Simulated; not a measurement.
# BaMnO3, PBE with spin-orbit coupling: a self-consistent calculation at fixed positions

Program: an electronic-structure code (development build), plane waves with its own PAW datasets. The cell is a known structure type with other elements put in, at an estimated volume. It was generated, and needn't be a real material.

## Input

Lengths are in Å, energies in eV and positions fractional. Keys for the starting density, mixing and convergence are left out.

```yaml
crystal:
  lattice:
    - [4.03326531, 0.0, 0.0]
    - [0.0, 4.03326531, 0.0]
    - [0.0, 0.0, 4.03326531]
  atoms:
    - { symbol: Ba, position: [0.0, 0.0, 0.0] }
    - { symbol: Mn, position: [0.5, 0.5, 0.5], spin: 4.5, spin_axis: [0.3095, -0.3513, -0.88363] }
    - { symbol: O, position: [0.5, 0.5, 0.0] }
    - { symbol: O, position: [0.0, 0.5, 0.5] }
    - { symbol: O, position: [0.5, 0.0, 0.5] }
kpoints:
  mp_grid: { grid: [5, 5, 5], shift: [0.5, 0.5, 0.5] }
magnetization:
  noncollinear: true
  spin_orbit: true
scf:
  occupations: { method: fermi_dirac }
hamiltonian:
  pseudopotentials: { kind: paw_fr }
  xc: pbe
basis:
  ecutwfc: 420
```

## Result

- Free energy: -11558.7819 eV per cell, -2311.7564 eV per atom (its zero depends on the PAW datasets)
- Energy extrapolated to zero smearing: -11558.7476 eV per cell
- Valence electrons: 43
- k-points at the start of the run: 63
- Spin: spinor wavefunctions
- Total spin moment of the cell: about (0.9, -1.1, -2.7) μB

Electrons near each atom are the smooth valence density's integral over a sphere (radii in Å: Ba 1.40, Mn 1.40, O 0.95). The spheres may overlap, only waves up to 11 Å⁻¹ are summed, and the values aren't ionic charges. The spin moments are the program's own, under a smooth weight round each atom that overlaps its neighbours', so an atom can show some of a neighbour's spin and they needn't add up to the total.

| Atom | Electrons | Spin moment (x, y, z), μB |
|---|---|---|
| Ba 1 | 7.42 | 0.00, 0.00, -0.01 |
| Mn 2 | 14.80 | 0.83, -0.95, -2.38 |
| O 3 | 5.61 | 0.07, -0.08, -0.19 |
| O 4 | 5.61 | 0.07, -0.08, -0.19 |
| O 5 | 5.61 | 0.07, -0.08, -0.19 |

Long-wave Fourier components of the smooth valence density, as the integral over the cell of the density times exp(-iG·r), in electrons:

| h k l | d, Å | Re | Im |
|---|---|---|---|
| 0 0 1 | 4.033 | -11.6 | 0.00 |
| 0 1 0 | 4.033 | -11.6 | 0.00 |
| 1 0 0 | 4.033 | -11.6 | 0.00 |
| 0 1 1 | 2.852 | 8.63 | 0.00 |
| 0 1 -1 | 2.852 | 8.63 | 0.00 |
| 1 0 1 | 2.852 | 8.63 | 0.00 |
| 1 0 -1 | 2.852 | 8.63 | 0.00 |
| 1 1 0 | 2.852 | 8.63 | 0.00 |
| 1 -1 0 | 2.852 | 8.63 | 0.00 |
| 1 1 1 | 2.329 | 4.15 | 0.00 |
| 1 1 -1 | 2.329 | 4.15 | 0.00 |
| 1 -1 1 | 2.329 | 4.15 | 0.00 |
| 1 -1 -1 | 2.329 | 4.15 | 0.00 |
| 0 0 2 | 2.017 | 17.6 | 0.00 |

This state isn't known to be the ground state.
